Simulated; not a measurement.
# C2CuRb, BLYP: a self-consistent calculation at fixed positions

Program: an electronic-structure code (development build), plane waves with its own PAW datasets. The cell is strained, with displaced atoms. It was generated, and needn't be a real material.

## Input

Lengths are in Å, energies in eV and positions fractional. Keys for the starting density, mixing and convergence are left out.

```yaml
crystal:
  lattice:
    - [4.547674, 0.002496, 0.04494]
    - [0.002496, 4.449323, -0.000131]
    - [0.049542, -0.000145, 4.948589]
  atoms:
    - { symbol: C, position: [0.001066, 0.999397, 0.377598] }
    - { symbol: C, position: [0.99987, 0.996764, 0.617681] }
    - { symbol: Cu, position: [0.001044, 0.997175, 0.998211] }
    - { symbol: Rb, position: [0.503572, 0.506714, 0.495446] }
kpoints:
  mp_grid: { grid: [4, 4, 4], shift: [0.0, 0.5, 0.0] }
magnetization:
  spin_polarized: false
scf:
  occupations: { method: gaussian, width: 0.1277 }
  lower_state_search: "off"
hamiltonian:
  pseudopotentials: { kind: paw }
  xc: blyp
basis:
  ecutwfc: 420
```

## Result

- Free energy: -10416.9762 eV per cell, -2604.2441 eV per atom (its zero depends on the PAW datasets)
- Energy extrapolated to zero smearing: -10416.9762 eV per cell
- Valence electrons: 36
- k-points at the start of the run: 32
- Spin: not polarised

Electrons near each atom are the smooth valence density's integral over a sphere (radii in Å: C 1.06, Cu 1.40, Rb 1.40). The spheres may overlap, only waves up to 11 Å⁻¹ are summed, and the values aren't ionic charges.

| Atom | Electrons |
|---|---|
| C 1 | 4.46 |
| C 2 | 4.46 |
| Cu 3 | 18.87 |
| Rb 4 | 7.42 |

Long-wave Fourier components of the smooth valence density, as its integral over the cell times exp(-iG·r), in electrons:

| h k l | d, Å | Re | Im |
|---|---|---|---|
| 0 0 1 | 4.948 | 5.59 | -0.07 |
| 1 0 0 | 4.547 | 17.2 | 0.01 |
| 0 1 0 | 4.449 | 17.1 | 0.63 |
| 1 0 1 | 3.382 | 16.2 | 0.06 |
| 1 0 -1 | 3.315 | 16.1 | -0.44 |
| 0 1 -1 | 3.308 | 16.1 | -0.22 |
| 0 1 1 | 3.308 | 16.0 | 0.27 |
| 1 1 0 | 3.182 | 24.5 | -0.07 |
| 1 -1 0 | 3.178 | 24.4 | -0.35 |
| 1 1 1 | 2.693 | 7.13 | 0.36 |
| 1 -1 1 | 2.691 | 7.18 | -0.35 |
| 1 1 -1 | 2.659 | 7.25 | 0.34 |
| 1 -1 -1 | 2.657 | 7.18 | -0.36 |
| 0 0 2 | 2.474 | 16.5 | 0.48 |

This state isn't known to be the ground state.
